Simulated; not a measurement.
# Ba2Ni2F8, a composed functional: a self-consistent calculation at fixed positions

Program: an electronic-structure code (development build), plane waves with its own PAW datasets. The cell is strained, with displaced atoms. It was generated, and needn't be a real material.

## Input

Lengths are in Å, energies in eV and positions fractional. Keys for the starting density, mixing and convergence are left out.

```yaml
crystal:
  lattice:
    - [4.137971, 0.122633, 0.025125]
    - [1.855334, -7.04805, -0.18202]
    - [-0.035084, -0.155961, -6.044799]
  atoms:
    - { symbol: Ba, position: [0.147384, 0.714086, 0.242082] }
    - { symbol: Ba, position: [0.873812, 0.281223, 0.745412] }
    - { symbol: Ni, position: [0.40927, 0.164125, 0.288595] }
    - { symbol: Ni, position: [0.596516, 0.819961, 0.793447] }
    - { symbol: F, position: [0.301092, 0.405054, 0.492107] }
    - { symbol: F, position: [0.677426, 0.594023, 0.967098] }
    - { symbol: F, position: [0.318027, 0.33143, 0.008283] }
    - { symbol: F, position: [0.690893, 0.650754, 0.517098] }
    - { symbol: F, position: [0.512176, 0.950138, 0.091214] }
    - { symbol: F, position: [0.466682, 0.041027, 0.59822] }
    - { symbol: F, position: [0.892305, 0.16458, 0.291851] }
    - { symbol: F, position: [0.060803, 0.846075, 0.786303] }
kpoints:
  mp_grid: { grid: [5, 3, 3], shift: [0.0, 0.0, 0.5] }
magnetization:
  spin_polarized: false
scf:
  occupations: { method: fermi_dirac }
  lower_state_search: "off"
hamiltonian:
  pseudopotentials: { kind: paw }
  xc:
    exchange: { pbe: { weight: 1.0, kappa: 1.275, mu: 0.26 } }
    correlation: lda
basis:
  ecutwfc: 420
```

## Result

- Free energy: -30505.4655 eV per cell, -2542.1221 eV per atom (its zero depends on the PAW datasets)
- Energy extrapolated to zero smearing: -30505.3617 eV per cell
- Valence electrons: 112
- k-points at the start of the run: 23
- Spin: not polarised

Electrons near each atom are the smooth valence density's integral over a sphere (radii in Å: Ba 1.40, Ni 1.38, F 0.96). The spheres may overlap, only waves up to 11 Å⁻¹ are summed, and the values aren't ionic charges.

| Atom | Electrons |
|---|---|
| Ba 1 | 7.35 |
| Ba 2 | 7.36 |
| Ni 3 | 17.50 |
| Ni 4 | 17.78 |
| F 5 | 6.75 |
| F 6 | 6.76 |
| F 7 | 6.75 |
| F 8 | 6.74 |
| F 9 | 6.75 |
| F 10 | 6.76 |
| F 11 | 6.72 |
| F 12 | 6.73 |

Long-wave Fourier components of the smooth valence density, as its integral over the cell times exp(-iG·r), in electrons:

| h k l | d, Å | Re | Im |
|---|---|---|---|
| 0 1 0 | 7.093 | 14.2 | 0.38 |
| 0 0 1 | 6.038 | 0.43 | 1.61 |
| 0 1 1 | 4.722 | -24.4 | 7.80 |
| 0 1 -1 | 4.483 | 25.7 | 10.9 |
| 1 0 0 | 4.032 | -29.3 | 0.57 |
| 1 1 0 | 3.906 | -30.8 | -1.41 |
| 0 2 0 | 3.546 | -19.8 | -1.48 |
| 1 0 -1 | 3.391 | 15.8 | 2.57 |
| 1 0 1 | 3.316 | -18.3 | 4.56 |
| 1 1 1 | 3.288 | 15.5 | -5.79 |
| 1 1 -1 | 3.271 | -15.4 | -4.06 |
| 1 -1 0 | 3.207 | 6.83 | -0.27 |
| 0 2 1 | 3.131 | -31.3 | 12.1 |
| 1 2 0 | 3.024 | 3.87 | 0.60 |

This state isn't known to be the ground state.
